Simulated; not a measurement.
# Cr6Dy2, PBE +U: a self-consistent calculation at fixed positions

Program: an electronic-structure code (development build), plane waves with its own PAW datasets. The cell is a known structure type with other elements put in, at an estimated volume. It was generated, and needn't be a real material.

## Input

Lengths are in Å, energies in eV and positions fractional. Keys for the starting density, mixing and convergence are left out.

```yaml
crystal:
  lattice:
    - [5.13866009, 0.0, 0.0]
    - [0.0, 5.13866009, 0.0]
    - [0.0, 0.0, 5.13866009]
  atoms:
    - { symbol: Cr, position: [0.25, 0.0, 0.5], spin: 3.0 }
    - { symbol: Cr, position: [0.5, 0.75, 0.0], spin: -3.0 }
    - { symbol: Cr, position: [0.75, 0.0, 0.5], spin: 3.0 }
    - { symbol: Cr, position: [0.5, 0.25, 0.0], spin: -3.0 }
    - { symbol: Cr, position: [0.0, 0.5, 0.75], spin: 3.0 }
    - { symbol: Cr, position: [0.0, 0.5, 0.25], spin: -3.0 }
    - { symbol: Dy, position: [0.0, 0.0, 0.0], spin: 5.0 }
    - { symbol: Dy, position: [0.5, 0.5, 0.5], spin: -5.0 }
kpoints:
  mp_grid: { grid: [4, 4, 4], shift: [0.0, 0.0, 0.0] }
magnetization:
  spin_polarized: true
scf:
  occupations: { method: fermi_dirac, width: 0.0534 }
hamiltonian:
  pseudopotentials: { kind: paw }
  xc: pbe
  hubbard:
    projectors: all-electron-ortho-atomic
    sites: [{ species: Dy, l: f, u_eff: 6.73 }]
basis:
  ecutwfc: 420
```

## Result

- Free energy: -41470.5042 eV per cell, -5183.8130 eV per atom (its zero depends on the PAW datasets)
- Energy extrapolated to zero smearing: -41470.4493 eV per cell
- Valence electrons: 124
- k-points at the start of the run: 36 (the crystal's symmetry wasn't imposed)
- Spin: collinear
- Total spin moment of the cell: about 10.8 μB

Electrons near each atom are the smooth valence density's integral over a sphere (radii in Å: Cr 1.40, Dy 1.40). The spheres may overlap, only waves up to 11 Å⁻¹ are summed, and the values aren't ionic charges. The spin moments are the program's own, from other spheres that don't overlap.

| Atom | Electrons | Spin moment, μB |
|---|---|---|
| Cr 1 | 13.27 | 2.73 |
| Cr 2 | 13.27 | 2.72 |
| Cr 3 | 13.27 | -2.68 |
| Cr 4 | 13.27 | -2.68 |
| Cr 5 | 13.27 | 2.73 |
| Cr 6 | 13.27 | -2.68 |
| Dy 7 | 18.11 | 5.09 |
| Dy 8 | 18.11 | 5.09 |

Long-wave Fourier components of the smooth valence density, as its integral over the cell times exp(-iG·r), in electrons:

| h k l | d, Å | Re | Im |
|---|---|---|---|
| 0 1 1 | 3.634 | 7.34 | 0.00 |
| 0 1 -1 | 3.634 | 7.38 | -0.02 |
| 1 0 1 | 3.634 | 7.39 | -0.02 |
| 1 0 -1 | 3.634 | 7.34 | 0.00 |
| 1 1 0 | 3.634 | 7.38 | 0.02 |
| 1 -1 0 | 3.634 | 7.34 | 0.00 |
| 0 0 2 | 2.569 | 38.8 | 0.00 |
| 0 2 0 | 2.569 | 38.8 | 0.00 |
| 2 0 0 | 2.569 | 38.8 | 0.00 |
| 0 1 2 | 2.298 | 30.3 | 0.02 |
| 0 1 -2 | 2.298 | 30.2 | -0.01 |
| 0 2 1 | 2.298 | -30.3 | 0.02 |
| 0 2 -1 | 2.298 | -30.2 | 0.01 |
| 1 0 2 | 2.298 | -30.2 | 0.01 |

This state isn't known to be the ground state. An open f shell has many self-consistent states, and a run often ends in a higher one.
